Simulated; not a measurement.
# RhMn3N, a composed functional: a self-consistent calculation at fixed positions

Program: an electronic-structure code (development build), plane waves with its own PAW datasets. The cell matches entry 1009048 of the Crystallography Open Database, at 1.047 times its volume per atom.

## Input

Lengths are in Å, energies in eV and positions fractional. Keys for the starting density, mixing and convergence are left out.

```yaml
crystal:
  lattice:
    - [3.998986, 0.0, 0.0]
    - [0.0, 3.998986, 0.0]
    - [0.0, 0.0, 3.998986]
  atoms:
    - { symbol: Rh, position: [0.0, 0.0, 0.0], spin: 1.0 }
    - { symbol: Mn, position: [0.0, 0.5, 0.5], spin: 4.5 }
    - { symbol: Mn, position: [0.5, 0.0, 0.5], spin: 4.5 }
    - { symbol: Mn, position: [0.5, 0.5, 0.0], spin: 4.5 }
    - { symbol: "N", position: [0.5, 0.5, 0.5] }
kpoints:
  mp_grid: { grid: [3, 3, 3], shift: [0, 0, 0] }
magnetization:
  spin_polarized: true
scf:
  occupations: { method: fermi_dirac }
hamiltonian:
  pseudopotentials: { kind: paw }
  xc: { preset: r2scan0, exx: 0.055 }
basis:
  ecutwfc: 500
```

## Result

The hybrid ran on the mesh above. Its free energy and density were then corrected to a 5×5×5 mesh, by adding the change that an r2SCAN run showed between the two meshes.

- Free energy: -18512.9817 eV per cell, -3702.5963 eV per atom (its zero depends on the PAW datasets)
- Valence electrons: 67
- Spin: collinear
- Total spin moment of the cell: about 4.3 μB

Electrons near each atom are the smooth valence density's integral over a sphere (radii in Å: Rh 1.40, Mn 1.40, N 1.02). The spheres may overlap, only waves up to 11 Å⁻¹ are summed, and the values aren't ionic charges. The spin moments are the program's own, from other spheres that don't overlap.

| Atom | Electrons | Spin moment, μB |
|---|---|---|
| Rh 1 | 16.27 | 0.28 |
| Mn 2 | 14.60 | -3.30 |
| Mn 3 | 14.60 | 3.41 |
| Mn 4 | 14.60 | 3.41 |
| N 5 | 5.16 | -0.03 |

Long-wave Fourier components of the smooth valence density, as its integral over the cell times exp(-iG·r), in electrons:

| h k l | d, Å | Re | Im |
|---|---|---|---|
| 0 0 1 | 3.999 | -2.87 | 0.00 |
| 0 1 0 | 3.999 | -2.87 | 0.00 |
| 1 0 0 | 3.999 | -2.89 | 0.00 |
| 0 1 1 | 2.828 | 3.47 | 0.00 |
| 0 1 -1 | 2.828 | 3.47 | 0.00 |
| 1 0 1 | 2.828 | 3.46 | 0.00 |
| 1 0 -1 | 2.828 | 3.46 | 0.00 |
| 1 1 0 | 2.828 | 3.46 | 0.00 |
| 1 -1 0 | 2.828 | 3.46 | 0.00 |
| 1 1 1 | 2.309 | 31.2 | 0.00 |
| 1 1 -1 | 2.309 | 31.2 | 0.00 |
| 1 -1 1 | 2.309 | 31.2 | 0.00 |
| 1 -1 -1 | 2.309 | 31.2 | 0.00 |
| 0 0 2 | 2.000 | 31.4 | 0.00 |

This state isn't known to be the ground state.
